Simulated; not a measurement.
# Ba3Cd2As4, a composed functional: a self-consistent calculation at fixed positions

Program: an electronic-structure code (development build), plane waves with its own PAW datasets. The cell matches entry 1562726 of the Crystallography Open Database, at 1.025 times its volume per atom.

## Input

Lengths are in Å, energies in eV and positions fractional. Keys for the starting density, mixing and convergence are left out.

```yaml
crystal:
  lattice:
    - [0.0, 4.645938, 0.0]
    - [8.615596, -2.322969, 0.0]
    - [2.796003, 0.0, -6.813283]
  atoms:
    - { symbol: Ba, position: [0.14204, 0.28408, 0.42266] }
    - { symbol: Ba, position: [0.85796, 0.71592, 0.57734] }
    - { symbol: Ba, position: [0.0, 0.0, 0.0] }
    - { symbol: Cd, position: [0.33048, 0.66096, 0.97133] }
    - { symbol: Cd, position: [0.66952, 0.33904, 0.02867] }
    - { symbol: As, position: [0.20742, 0.41484, 0.80824] }
    - { symbol: As, position: [0.79258, 0.58516, 0.19176] }
    - { symbol: As, position: [0.49436, 0.98872, 0.67463] }
    - { symbol: As, position: [0.50564, 0.01128, 0.32537] }
kpoints:
  mp_grid: { grid: [3, 1, 2], shift: [0, 0, 0] }
magnetization:
  spin_polarized: false
scf:
  occupations: { method: fermi_dirac }
hamiltonian:
  pseudopotentials: { kind: paw }
  xc:
    exchange: pbe
    correlation: pbe
    exx: { coeff: 0.438, omega: 0.206 }
basis:
  ecutwfc: 420
```

## Result

The hybrid ran on the mesh above. Its free energy and density were then corrected to a 4×3×3 mesh, by adding the change that a PBE run showed between the two meshes.

- Free energy: -53837.9091 eV per cell, -5981.9899 eV per atom (its zero depends on the PAW datasets)
- Valence electrons: 130
- k-points at the start of the run: 4
- Spin: not polarised

Electrons near each atom are the smooth valence density's integral over a sphere (radii in Å: Ba 1.40, Cd 1.40, As 1.40). The spheres may overlap, only waves up to 11 Å⁻¹ are summed, and the values aren't ionic charges.

| Atom | Electrons |
|---|---|
| Ba 1 | 7.33 |
| Ba 2 | 7.33 |
| Ba 3 | 7.35 |
| Cd 4 | 18.71 |
| Cd 5 | 18.71 |
| As 6 | 14.07 |
| As 7 | 14.07 |
| As 8 | 14.06 |
| As 9 | 14.06 |

Long-wave Fourier components of the smooth valence density, as its integral over the cell times exp(-iG·r), in electrons:

| h k l | d, Å | Re | Im |
|---|---|---|---|
| 0 1 0 | 7.971 | -11.3 | 0.00 |
| 0 0 1 | 6.813 | 27.3 | 0.00 |
| 0 1 1 | 6.551 | -30.6 | 0.00 |
| 1 0 0 | 4.460 | -20.8 | 0.00 |
| 1 -1 0 | 4.460 | -20.8 | 0.00 |
| 0 1 -1 | 4.417 | -28.2 | 0.00 |
| 0 2 1 | 4.205 | -22.1 | 0.00 |
| 0 2 0 | 3.985 | 16.8 | 0.00 |
| 1 0 1 | 3.928 | 20.8 | 0.00 |
| 1 -1 -1 | 3.928 | 20.8 | 0.00 |
| 0 1 2 | 3.677 | -2.95 | 0.00 |
| 1 0 -1 | 3.562 | -24.7 | 0.00 |
| 1 -1 1 | 3.562 | -24.7 | 0.00 |
| 1 1 0 | 3.498 | -11.8 | 0.00 |

This state isn't known to be the ground state.
